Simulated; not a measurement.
# GaCe7O16, r2SCAN +U: a self-consistent calculation at fixed positions

Program: an electronic-structure code (development build), plane waves with its own PAW datasets. The cell is a crystal's, with a point defect. It was generated, and needn't be a real material.

## Input

Lengths are in Å, energies in eV and positions fractional. Keys for the starting density, mixing and convergence are left out.

```yaml
crystal:
  lattice:
    - [0.0, 5.37011599, 5.37011599]
    - [5.37011599, 0.0, 5.37011599]
    - [5.37011599, 5.37011599, 0.0]
  atoms:
    - { symbol: Ga, position: [0.004550462, 0.004550462, 0.004550462] }
    - { symbol: Ce, position: [0.004550462, 0.004550462, 0.486348615] }
    - { symbol: Ce, position: [0.004550462, 0.486348615, 0.004550462] }
    - { symbol: Ce, position: [0.0, 0.5, 0.5] }
    - { symbol: Ce, position: [0.486348615, 0.004550462, 0.004550462] }
    - { symbol: Ce, position: [0.5, 0.0, 0.5] }
    - { symbol: Ce, position: [0.5, 0.5, 0.0] }
    - { symbol: Ce, position: [0.5, 0.5, 0.5] }
    - { symbol: O, position: [0.125, 0.125, 0.125] }
    - { symbol: O, position: [0.125, 0.125, 0.625] }
    - { symbol: O, position: [0.125, 0.625, 0.125] }
    - { symbol: O, position: [0.125, 0.625, 0.625] }
    - { symbol: O, position: [0.625, 0.125, 0.125] }
    - { symbol: O, position: [0.625, 0.125, 0.625] }
    - { symbol: O, position: [0.625, 0.625, 0.125] }
    - { symbol: O, position: [0.625, 0.625, 0.625] }
    - { symbol: O, position: [0.375, 0.375, 0.375] }
    - { symbol: O, position: [0.375, 0.375, 0.875] }
    - { symbol: O, position: [0.375, 0.875, 0.375] }
    - { symbol: O, position: [0.375, 0.875, 0.875] }
    - { symbol: O, position: [0.875, 0.375, 0.375] }
    - { symbol: O, position: [0.875, 0.375, 0.875] }
    - { symbol: O, position: [0.875, 0.875, 0.375] }
    - { symbol: O, position: [0.875, 0.875, 0.875], spin: 1.0 }
kpoints:
  mp_grid: { grid: [3, 3, 3], shift: [0.0, 0.0, 0.0] }
magnetization:
  spin_polarized: true
scf:
  occupations: { method: fermi_dirac }
hamiltonian:
  pseudopotentials: { kind: paw }
  xc: r2scan
  hubbard:
    projectors: all-electron-ortho-atomic
    sites: [{ species: O, l: p, u_eff: 8.86 }]
basis:
  ecutwfc: 500
```

## Result

- Free energy: -58990.2026 eV per cell, -2457.9251 eV per atom (its zero depends on the PAW datasets)
- Energy extrapolated to zero smearing: -58990.2025 eV per cell
- Valence electrons: 193
- k-points at the start of the run: 6
- Spin: collinear
- Total spin moment of the cell: about 1.0 μB

Electrons near each atom are the smooth valence density's integral over a sphere (radii in Å: Ga 1.40, Ce 1.40, O 0.95). The spheres may overlap, only waves up to 11 Å⁻¹ are summed, and the values aren't ionic charges. The spin moments are the program's own, from other spheres that don't overlap.

| Atom | Electrons | Spin moment, μB |
|---|---|---|
| Ga 1 | 11.28 | -0.01 |
| Ce 2 | 9.26 | -0.01 |
| Ce 3 | 9.26 | -0.01 |
| Ce 4 | 9.24 | -0.01 |
| Ce 5 | 9.26 | -0.01 |
| Ce 6 | 9.24 | -0.01 |
| Ce 7 | 9.24 | -0.01 |
| Ce 8 | 9.23 | 0.00 |
| O 9 | 5.90 | 0.00 |
| O 10 | 5.80 | 0.05 |
| O 11 | 5.80 | 0.05 |
| O 12 | 5.86 | 0.01 |
| O 13 | 5.80 | 0.05 |
| O 14 | 5.86 | 0.01 |
| O 15 | 5.86 | 0.01 |
| O 16 | 5.87 | 0.00 |
| O 17 | 5.87 | 0.01 |
| O 18 | 5.88 | 0.00 |
| O 19 | 5.88 | 0.00 |
| O 20 | 5.83 | 0.00 |
| O 21 | 5.88 | 0.00 |
| O 22 | 5.83 | 0.00 |
| O 23 | 5.83 | 0.00 |
| O 24 | 5.57 | 0.87 |

Long-wave Fourier components of the smooth valence density, as its integral over the cell times exp(-iG·r), in electrons:

| h k l | d, Å | Re | Im |
|---|---|---|---|
| 0 0 1 | 6.201 | 2.23 | -1.72 |
| 0 1 0 | 6.201 | 2.23 | -1.72 |
| 1 0 0 | 6.201 | 2.23 | -1.72 |
| 1 1 1 | 6.201 | 2.50 | -1.85 |
| 0 1 1 | 5.370 | 2.69 | -2.22 |
| 1 0 1 | 5.370 | 2.69 | -2.22 |
| 1 1 0 | 5.370 | 2.69 | -2.22 |
| 0 1 -1 | 3.797 | 3.38 | 0.00 |
| 1 0 -1 | 3.797 | 3.38 | 0.00 |
| 1 1 2 | 3.797 | 3.69 | -0.41 |
| 1 2 1 | 3.797 | 3.69 | -0.41 |
| 1 -1 0 | 3.797 | 3.38 | 0.00 |
| 2 1 1 | 3.797 | 3.69 | -0.41 |
| 0 1 2 | 3.238 | 4.22 | -0.81 |

This state isn't known to be the ground state. An open f shell has many self-consistent states, and a run often ends in a higher one.
